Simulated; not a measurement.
# F4S8, PBEsol: a self-consistent calculation at fixed positions

Program: an electronic-structure code (development build), plane waves with its own PAW datasets. The cell is a known structure type with other elements put in, at an estimated volume, with no exact symmetry. It was generated, and needn't be a real material.

## Input

Lengths are in Å, energies in eV and positions fractional. Keys for the starting density, mixing and convergence are left out.

```yaml
crystal:
  lattice:
    - [5.31407551, 0.00328887, 0.01911138]
    - [0.00182969, 2.97769127, -0.005795]
    - [0.04280393, -0.02332403, 12.07697352]
  atoms:
    - { symbol: F, position: [0.539919, 0.937763, 0.99435] }
    - { symbol: F, position: [0.426232, 0.469681, 0.488654] }
    - { symbol: F, position: [0.887061, 0.437864, 0.009225] }
    - { symbol: F, position: [0.092824, 0.981613, 0.518222] }
    - { symbol: S, position: [0.28174, 0.464651, 0.12012] }
    - { symbol: S, position: [0.701803, 0.96135, 0.580194] }
    - { symbol: S, position: [0.375511, 0.05392, 0.33214] }
    - { symbol: S, position: [0.619751, 0.478276, 0.847825] }
    - { symbol: S, position: [0.827889, 0.450126, 0.412155] }
    - { symbol: S, position: [0.157285, 0.973861, 0.885489] }
    - { symbol: S, position: [0.832273, 0.998053, 0.144555] }
    - { symbol: S, position: [0.222114, 0.62781, 0.64109] }
kpoints:
  mp_grid: { grid: [4, 6, 2], shift: [0.5, 0.0, 0.0] }
magnetization:
  spin_polarized: false
scf:
  occupations: { method: fermi_dirac }
  lower_state_search: "off"
hamiltonian:
  pseudopotentials: { kind: paw }
  xc: pbesol
basis:
  ecutwfc: 420
```

## Result

- Free energy: -10260.4373 eV per cell, -855.0364 eV per atom (its zero depends on the PAW datasets)
- Energy extrapolated to zero smearing: -10260.2535 eV per cell
- Valence electrons: 76
- k-points at the start of the run: 24
- Spin: not polarised

Electrons near each atom are the smooth valence density's integral over a sphere (radii in Å: F 0.96, S 1.32). The spheres may overlap, only waves up to 11 Å⁻¹ are summed, and the values aren't ionic charges.

| Atom | Electrons |
|---|---|
| F 1 | 6.55 |
| F 2 | 6.60 |
| F 3 | 6.57 |
| F 4 | 6.63 |
| S 5 | 4.75 |
| S 6 | 4.86 |
| S 7 | 4.76 |
| S 8 | 4.73 |
| S 9 | 4.86 |
| S 10 | 4.74 |
| S 11 | 4.77 |
| S 12 | 4.89 |

Long-wave Fourier components of the smooth valence density, as its integral over the cell times exp(-iG·r), in electrons:

| h k l | d, Å | Re | Im |
|---|---|---|---|
| 0 0 1 | 12.077 | -0.94 | -0.62 |
| 0 0 2 | 6.038 | 25.3 | -1.28 |
| 1 0 0 | 5.314 | -2.88 | -1.15 |
| 1 0 1 | 4.877 | 1.16 | 7.55 |
| 1 0 -1 | 4.851 | -0.87 | 7.55 |
| 0 0 3 | 4.026 | -3.74 | 1.79 |
| 1 0 2 | 4.003 | -0.76 | -2.11 |
| 1 0 -2 | 3.975 | 1.30 | 7.29 |
| 1 0 3 | 3.220 | 0.45 | 4.94 |
| 1 0 -3 | 3.198 | -4.20 | 5.11 |
| 0 0 4 | 3.019 | 5.83 | -2.74 |
| 0 1 0 | 2.978 | 0.75 | -0.11 |
| 0 1 -1 | 2.894 | 3.25 | -0.30 |
| 0 1 1 | 2.889 | -3.22 | -0.39 |

This state isn't known to be the ground state.
